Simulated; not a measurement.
# RbZn4P3, r2SCAN: a self-consistent calculation at fixed positions

Program: an electronic-structure code (development build), plane waves with its own PAW datasets. The cell is strained, with displaced atoms. It was generated, and needn't be a real material.

## Input

Lengths are in Å, energies in eV and positions fractional. Keys for the starting density, mixing and convergence are left out.

```yaml
crystal:
  lattice:
    - [4.068725, 0.008732, -0.041262]
    - [0.008732, 4.073655, -0.023518]
    - [-0.10235, -0.058335, 10.262593]
  atoms:
    - { symbol: Rb, position: [0.972479, 0.021008, 0.485136] }
    - { symbol: Zn, position: [0.980689, 0.501387, 0.155845] }
    - { symbol: Zn, position: [0.491756, 0.991478, 0.166442] }
    - { symbol: Zn, position: [0.003535, 0.493352, 0.844902] }
    - { symbol: Zn, position: [0.547629, 0.004336, 0.850096] }
    - { symbol: P, position: [0.505557, 0.517472, 0.28478] }
    - { symbol: P, position: [0.492191, 0.502254, 0.714035] }
    - { symbol: P, position: [0.997877, 0.008151, 0.000623] }
kpoints:
  mp_grid: { grid: [5, 5, 2], shift: [0.0, 0.0, 0.5] }
magnetization:
  spin_polarized: false
scf:
  occupations: { method: fermi_dirac, width: 0.0226 }
  lower_state_search: "off"
hamiltonian:
  pseudopotentials: { kind: paw }
  xc: r2scan
total_charge: 2
basis:
  ecutwfc: 500
```

## Result

- Free energy: -18873.6807 eV per cell, -2359.2101 eV per atom (its zero depends on the PAW datasets)
- Energy extrapolated to zero smearing: -18873.6752 eV per cell
- Valence electrons: 70
- k-points at the start of the run: 25
- Spin: not polarised

Electrons near each atom are the smooth valence density's integral over a sphere (radii in Å: Rb 1.40, Zn 1.40, P 1.39). The spheres may overlap, only waves up to 11 Å⁻¹ are summed, and the values aren't ionic charges.

| Atom | Electrons |
|---|---|
| Rb 1 | 7.41 |
| Zn 2 | 11.17 |
| Zn 3 | 11.20 |
| Zn 4 | 11.17 |
| Zn 5 | 11.19 |
| P 6 | 4.34 |
| P 7 | 4.20 |
| P 8 | 4.42 |

Long-wave Fourier components of the smooth valence density, as its integral over the cell times exp(-iG·r), in electrons:

| h k l | d, Å | Re | Im |
|---|---|---|---|
| 0 0 1 | 10.261 | 19.7 | -1.48 |
| 0 0 2 | 5.130 | -12.4 | 2.07 |
| 0 1 0 | 4.073 | 2.71 | -0.60 |
| 1 0 0 | 4.068 | 3.03 | 4.29 |
| 1 0 -1 | 3.808 | 0.20 | 0.61 |
| 0 1 -1 | 3.801 | -3.09 | 1.41 |
| 0 1 1 | 3.771 | -0.65 | -0.54 |
| 1 0 1 | 3.756 | -2.29 | 1.47 |
| 0 0 3 | 3.420 | -34.7 | 1.57 |
| 1 0 -2 | 3.219 | 12.4 | -0.62 |
| 0 1 -2 | 3.208 | 8.40 | -2.54 |
| 0 1 2 | 3.173 | 10.4 | 0.57 |
| 1 0 2 | 3.157 | 8.24 | 0.44 |
| 1 1 0 | 2.884 | -23.6 | 0.60 |

This state isn't known to be the ground state.
